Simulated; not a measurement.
# Co2N4C2, PBE with spin-orbit coupling: a self-consistent calculation at fixed positions

Program: an electronic-structure code (development build), plane waves with its own PAW datasets. The cell is strained, with displaced atoms. It was generated, and needn't be a real material.

## Input

Lengths are in Å, energies in eV and positions fractional. Keys for the starting density, mixing and convergence are left out.

```yaml
crystal:
  lattice:
    - [1.571363, 2.675795, 0.028765]
    - [-1.613539, 2.700145, -0.067951]
    - [0.282662, -0.066121, 9.229808]
  atoms:
    - { symbol: Co, position: [0.016147, 0.93538, 0.49544], spin: 3, spin_axis: [0.03061, -0.00716, 0.99951] }
    - { symbol: Co, position: [0.011119, 0.007316, 0.995071], spin: 3, spin_axis: [0.03061, -0.00716, 0.99951] }
    - { symbol: "N", position: [0.654245, 0.697109, 0.381347] }
    - { symbol: "N", position: [0.34863, 0.301668, 0.871909] }
    - { symbol: "N", position: [0.621575, 0.670162, 0.127912] }
    - { symbol: "N", position: [0.347917, 0.341655, 0.611905] }
    - { symbol: C, position: [0.653301, 0.703775, 0.252633] }
    - { symbol: C, position: [0.308485, 0.369635, 0.748933] }
kpoints:
  mp_grid: { grid: [7, 6, 2], shift: [0.5, 0.0, 0.0] }
magnetization:
  noncollinear: true
  spin_orbit: true
scf:
  occupations: { method: fermi_dirac }
hamiltonian:
  pseudopotentials: { kind: paw_fr }
  xc: pbe
basis:
  ecutwfc: 420
```

## Result

- Free energy: -12287.1959 eV per cell, -1535.8995 eV per atom (its zero depends on the PAW datasets)
- Energy extrapolated to zero smearing: -12287.0887 eV per cell
- Valence electrons: 62
- k-points at the start of the run: 84
- Spin: spinor wavefunctions
- Total spin moment of the cell: about (0.0, 0.1, 0.2) μB

Electrons near each atom are the smooth valence density's integral over a sphere (radii in Å: Co 1.39, N 1.02, C 1.06). The spheres may overlap, only waves up to 11 Å⁻¹ are summed, and the values aren't ionic charges. The spin moments are the program's own, under a smooth weight round each atom that overlaps its neighbours', so an atom can show some of a neighbour's spin and they needn't add up to the total.

| Atom | Electrons | Spin moment (x, y, z), μB |
|---|---|---|
| Co 1 | 16.92 | -0.33, -0.94, -1.57 |
| Co 2 | 16.53 | 0.35, 1.06, 1.76 |
| N 3 | 5.51 | -0.04, -0.10, -0.17 |
| N 4 | 5.51 | 0.03, 0.08, 0.13 |
| N 5 | 5.49 | 0.02, 0.07, 0.11 |
| N 6 | 5.31 | -0.03, -0.08, -0.14 |
| C 7 | 5.64 | 0.00, -0.01, -0.01 |
| C 8 | 5.38 | 0.00, -0.01, -0.01 |

Long-wave Fourier components of the smooth valence density, as the integral over the cell of the density times exp(-iG·r), in electrons:

| h k l | d, Å | Re | Im |
|---|---|---|---|
| 0 0 1 | 9.216 | -0.63 | -0.11 |
| 0 0 2 | 4.608 | 24.0 | 1.83 |
| 0 0 3 | 3.072 | -1.13 | 0.32 |
| 0 1 0 | 2.755 | 15.7 | 4.78 |
| 1 0 0 | 2.719 | 14.2 | -2.59 |
| 1 1 0 | 2.688 | 15.3 | 2.26 |
| 0 1 -1 | 2.684 | -9.87 | -4.88 |
| 1 0 1 | 2.641 | 9.80 | 0.91 |
| 0 1 1 | 2.597 | 12.0 | -6.18 |
| 1 1 -1 | 2.590 | 11.1 | -5.67 |
| 1 0 -1 | 2.577 | -9.70 | -0.65 |
| 1 1 1 | 2.571 | -9.23 | -5.29 |
| 0 1 -2 | 2.429 | 22.7 | 1.05 |
| 1 0 2 | 2.389 | 22.9 | -0.22 |

This state isn't known to be the ground state.
